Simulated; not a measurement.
# TiS2, a composed functional: a self-consistent calculation at fixed positions

Program: an electronic-structure code (development build), plane waves with its own PAW datasets. The cell is strained, with displaced atoms. It was generated, and needn't be a real material.

## Input

Lengths are in Å, energies in eV and positions fractional. Keys for the starting density, mixing and convergence are left out.

```yaml
crystal:
  lattice:
    - [2.963233, 1.724935, -0.013222]
    - [2.971087, -1.738481, -0.020241]
    - [1.160886, -0.026608, -11.86124]
  atoms:
    - { symbol: Ti, position: [0.995833, 0.005439, 0.999194], spin: 1.0 }
    - { symbol: S, position: [0.684774, 0.697932, 0.875435] }
    - { symbol: S, position: [0.321947, 0.30425, 0.121687] }
kpoints:
  mp_grid: { grid: [4, 4, 1], shift: [0, 0, 0] }
magnetization:
  spin_polarized: true
scf:
  occupations: { method: gaussian, width: 0.1034 }
hamiltonian:
  pseudopotentials: { kind: paw }
  xc:
    exchange: pbe
    correlation: pbe
    exx: { coeff: 0.421, omega: 0.219 }
basis:
  ecutwfc: 420
```

## Result

The hybrid ran on the mesh above. Its free energy and density were then corrected to a 6×6×2 mesh, by adding the change that a PBE run showed between the two meshes.

- Free energy: -4308.9836 eV per cell, -1436.3279 eV per atom (its zero depends on the PAW datasets)
- Valence electrons: 24
- k-points at the start of the run: 10
- Spin: collinear, with every site's spin moment under 0.01 μB

Electrons near each atom are the smooth valence density's integral over a sphere (radii in Å: Ti 1.40, S 1.32). The spheres may overlap, only waves up to 11 Å⁻¹ are summed, and the values aren't ionic charges.

| Atom | Electrons |
|---|---|
| Ti 1 | 10.81 |
| S 2 | 5.37 |
| S 3 | 5.38 |

Long-wave Fourier components of the smooth valence density, as its integral over the cell times exp(-iG·r), in electrons:

| h k l | d, Å | Re | Im |
|---|---|---|---|
| 0 0 1 | 11.854 | 19.6 | 0.13 |
| 0 0 2 | 5.927 | 10.3 | 0.11 |
| 0 0 3 | 3.951 | 3.50 | -0.01 |
| 0 1 0 | 2.993 | 5.33 | -0.23 |
| 1 0 0 | 2.982 | 4.84 | 0.23 |
| 0 0 4 | 2.964 | 1.90 | -0.04 |
| 1 1 0 | 2.951 | 3.30 | 0.05 |
| 0 1 1 | 2.941 | 2.42 | -0.22 |
| 1 1 1 | 2.936 | 6.75 | -0.01 |
| 1 0 1 | 2.925 | 2.22 | 0.28 |
| 0 1 -1 | 2.864 | 8.81 | -0.30 |
| 1 0 -1 | 2.859 | 8.35 | 0.10 |
| 1 1 -1 | 2.797 | 2.05 | 0.09 |
| 1 1 2 | 2.758 | 9.56 | -0.01 |

This state isn't known to be the ground state.
